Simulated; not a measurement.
# B2Ca2N2, a composed functional: a self-consistent calculation at fixed positions

Program: an electronic-structure code (development build), plane waves with its own PAW datasets. The cell is a known structure type with other elements put in, then strained and with its atoms displaced. It was generated, and needn't be a real material.

## Input

Lengths are in Å, energies in eV and positions fractional. Keys for the starting density, mixing and convergence are left out.

```yaml
crystal:
  lattice:
    - [3.285804, 0.067019, 0.030585]
    - [0.067019, 3.23237, -0.000648]
    - [0.064752, -0.001371, 6.950508]
  atoms:
    - { symbol: B, position: [0.00228, 0.475331, 0.081385] }
    - { symbol: B, position: [0.492281, 0.990385, 0.909645] }
    - { symbol: Ca, position: [0.993388, 0.53185, 0.65664] }
    - { symbol: Ca, position: [0.513028, 0.99728, 0.346324] }
    - { symbol: "N", position: [0.002236, 0.502421, 0.322124] }
    - { symbol: "N", position: [0.516849, 0.986588, 0.663223] }
kpoints:
  mp_grid: { grid: [6, 6, 3], shift: [0.5, 0.0, 0.0] }
magnetization:
  spin_polarized: false
scf:
  occupations: { method: fermi_dirac }
  lower_state_search: "off"
hamiltonian:
  pseudopotentials: { kind: paw }
  xc: { exchange: r2scan, correlation: pbe }
basis:
  ecutwfc: 500
```

## Result

- Free energy: -4727.1378 eV per cell, -787.8563 eV per atom (its zero depends on the PAW datasets)
- Energy extrapolated to zero smearing: -4727.1249 eV per cell
- Valence electrons: 36
- k-points at the start of the run: 54
- Spin: not polarised

Electrons near each atom are the smooth valence density's integral over a sphere (radii in Å: B 1.15, Ca 1.40, N 1.02). The spheres may overlap, only waves up to 11 Å⁻¹ are summed, and the values aren't ionic charges.

| Atom | Electrons |
|---|---|
| B 1 | 2.41 |
| B 2 | 2.37 |
| Ca 3 | 8.97 |
| Ca 4 | 8.96 |
| N 5 | 4.98 |
| N 6 | 5.01 |

Long-wave Fourier components of the smooth valence density, as its integral over the cell times exp(-iG·r), in electrons:

| h k l | d, Å | Re | Im |
|---|---|---|---|
| 0 0 1 | 6.950 | -9.98 | 0.00 |
| 0 0 2 | 3.475 | -7.40 | -0.23 |
| 1 0 0 | 3.283 | 0.03 | 1.01 |
| 0 1 0 | 3.230 | 0.13 | 1.54 |
| 1 0 1 | 2.990 | 0.24 | 1.41 |
| 1 0 -1 | 2.947 | 0.54 | -2.66 |
| 0 1 -1 | 2.930 | 0.72 | 1.02 |
| 0 1 1 | 2.928 | -1.61 | -2.90 |
| 1 0 2 | 2.409 | -0.41 | -5.33 |
| 0 1 -2 | 2.367 | -0.31 | -5.36 |
| 0 1 2 | 2.365 | 1.30 | 4.24 |
| 1 0 -2 | 2.365 | -0.66 | 4.54 |
| 1 1 0 | 2.352 | -15.7 | 0.93 |
| 0 0 3 | 2.317 | 14.2 | 0.55 |

This state isn't known to be the ground state.
